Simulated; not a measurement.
# MgAlF5, PBE: a self-consistent calculation at fixed positions

Program: an electronic-structure code (development build), plane waves with its own PAW datasets. The cell is a slab in vacuum. It was generated, and needn't be a real material.

## Input

Lengths are in Å, energies in eV and positions fractional. Keys for the starting density, mixing and convergence are left out.

```yaml
crystal:
  lattice:
    - [5.264559, 0.0, 0.0]
    - [0.015717, -5.006296, 0.0]
    - [0.0, 0.0, 13.467367]
  atoms:
    - { symbol: Mg, position: [0.873576, 0.170237, 0.139545] }
    - { symbol: Al, position: [0.341747, 0.677984, 0.137296] }
    - { symbol: F, position: [0.584632, 0.912857, 0.137489] }
    - { symbol: F, position: [0.091386, 0.486021, 0.138363] }
    - { symbol: F, position: [0.495135, 0.512509, 0.006491] }
    - { symbol: F, position: [0.120802, 0.916813, 0.067304] }
    - { symbol: F, position: [0.535847, 0.436784, 0.213235] }
kpoints:
  mp_grid: { grid: [4, 4, 1], shift: [0.0, 0.0, 0.0] }
magnetization:
  spin_polarized: false
scf:
  occupations: { method: fermi_dirac, width: 0.0484 }
  lower_state_search: "off"
hamiltonian:
  pseudopotentials: { kind: paw }
  xc: pbe
basis:
  ecutwfc: 420
```

## Result

- Free energy: -6509.6764 eV per cell, -929.9538 eV per atom (its zero depends on the PAW datasets)
- Energy extrapolated to zero smearing: -6509.6764 eV per cell
- Valence electrons: 48
- k-points at the start of the run: 10
- Spin: not polarised

Electrons near each atom are the smooth valence density's integral over a sphere (radii in Å: Mg 1.40, Al 1.40, F 0.96). The spheres may overlap, only waves up to 11 Å⁻¹ are summed, and the values aren't ionic charges.

| Atom | Electrons |
|---|---|
| Mg 1 | 9.01 |
| Al 2 | 4.12 |
| F 3 | 6.77 |
| F 4 | 6.82 |
| F 5 | 6.63 |
| F 6 | 6.70 |
| F 7 | 6.71 |

Long-wave Fourier components of the smooth valence density, as its integral over the cell times exp(-iG·r), in electrons:

| h k l | d, Å | Re | Im |
|---|---|---|---|
| 0 0 1 | 13.467 | 31.9 | -29.6 |
| 0 0 2 | 6.734 | 1.38 | -32.4 |
| 1 0 0 | 5.264 | -3.67 | 1.30 |
| 0 1 0 | 5.006 | -4.72 | -1.96 |
| 1 0 1 | 4.903 | 2.42 | -0.20 |
| 1 0 -1 | 4.903 | -3.84 | -1.97 |
| 0 1 1 | 4.693 | -4.88 | 2.93 |
| 0 1 -1 | 4.693 | 2.43 | -1.14 |
| 0 0 3 | 4.489 | -14.6 | -13.1 |
| 1 0 2 | 4.147 | 3.16 | -10.1 |
| 1 0 -2 | 4.147 | -0.56 | -0.34 |
| 0 1 2 | 4.018 | 0.20 | 2.08 |
| 0 1 -2 | 4.018 | 4.10 | 8.86 |
| 1 1 0 | 3.634 | 14.2 | 0.01 |

This state isn't known to be the ground state.
